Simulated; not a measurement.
# SeRb2Cl6, a composed functional: a self-consistent calculation at fixed positions

Program: an electronic-structure code (development build), plane waves with its own PAW datasets. The cell is strained, with displaced atoms. It was generated, and needn't be a real material.

## Input

Lengths are in Å, energies in eV and positions fractional. Keys for the starting density, mixing and convergence are left out.

```yaml
crystal:
  lattice:
    - [-0.006672, 5.261019, 5.059058]
    - [4.800631, 0.171137, 4.881248]
    - [5.013008, 5.295586, -0.04124]
  atoms:
    - { symbol: Se, position: [0.004607, 0.999394, 0.005574] }
    - { symbol: Rb, position: [0.269581, 0.252664, 0.259963] }
    - { symbol: Rb, position: [0.743999, 0.742945, 0.727515] }
    - { symbol: Cl, position: [0.799884, 0.225773, 0.21173] }
    - { symbol: Cl, position: [0.233264, 0.756889, 0.257019] }
    - { symbol: Cl, position: [0.235888, 0.771168, 0.75289] }
    - { symbol: Cl, position: [0.785078, 0.225772, 0.751597] }
    - { symbol: Cl, position: [0.258006, 0.240141, 0.735599] }
    - { symbol: Cl, position: [0.789414, 0.700426, 0.250759] }
kpoints:
  mp_grid: { grid: [3, 3, 3], shift: [0.5, 0.0, 0.5] }
magnetization:
  spin_polarized: false
scf:
  occupations: { method: gaussian, width: 0.0591 }
  lower_state_search: "off"
hamiltonian:
  pseudopotentials: { kind: paw }
  xc: { exchange: r2scan, correlation: pbe }
basis:
  ecutwfc: 500
```

## Result

- Free energy: -18545.6184 eV per cell, -2060.6243 eV per atom (its zero depends on the PAW datasets)
- Energy extrapolated to zero smearing: -18545.6184 eV per cell
- Valence electrons: 76
- k-points at the start of the run: 14
- Spin: not polarised

Electrons near each atom are the smooth valence density's integral over a sphere (radii in Å: Se 1.40, Rb 1.40, Cl 1.28). The spheres may overlap, only waves up to 11 Å⁻¹ are summed, and the values aren't ionic charges.

| Atom | Electrons |
|---|---|
| Se 1 | 14.93 |
| Rb 2 | 7.46 |
| Rb 3 | 7.46 |
| Cl 4 | 6.35 |
| Cl 5 | 6.20 |
| Cl 6 | 6.26 |
| Cl 7 | 6.20 |
| Cl 8 | 6.19 |
| Cl 9 | 6.18 |

Long-wave Fourier components of the smooth valence density, as the integral over the cell of the density times exp(-iG·r), in electrons:

| h k l | d, Å | Re | Im |
|---|---|---|---|
| 0 0 1 | 5.918 | 13.3 | -0.29 |
| 1 0 0 | 5.862 | 18.2 | -1.03 |
| 1 1 1 | 5.842 | 18.5 | -0.62 |
| 0 1 0 | 5.588 | 14.7 | 0.04 |
| 1 0 1 | 5.188 | 11.6 | -1.07 |
| 1 1 0 | 4.986 | 11.3 | -1.53 |
| 0 1 1 | 4.904 | 11.6 | 0.43 |
| 2 1 1 | 3.647 | 12.9 | -0.90 |
| 1 1 2 | 3.640 | 12.7 | -0.09 |
| 1 0 -1 | 3.578 | 13.7 | 2.47 |
| 0 1 -1 | 3.545 | 13.1 | -2.59 |
| 1 -1 0 | 3.492 | 13.1 | -1.77 |
| 1 2 1 | 3.420 | 12.9 | -2.57 |
| 2 1 2 | 3.148 | 7.23 | -1.18 |

This state isn't known to be the ground state.
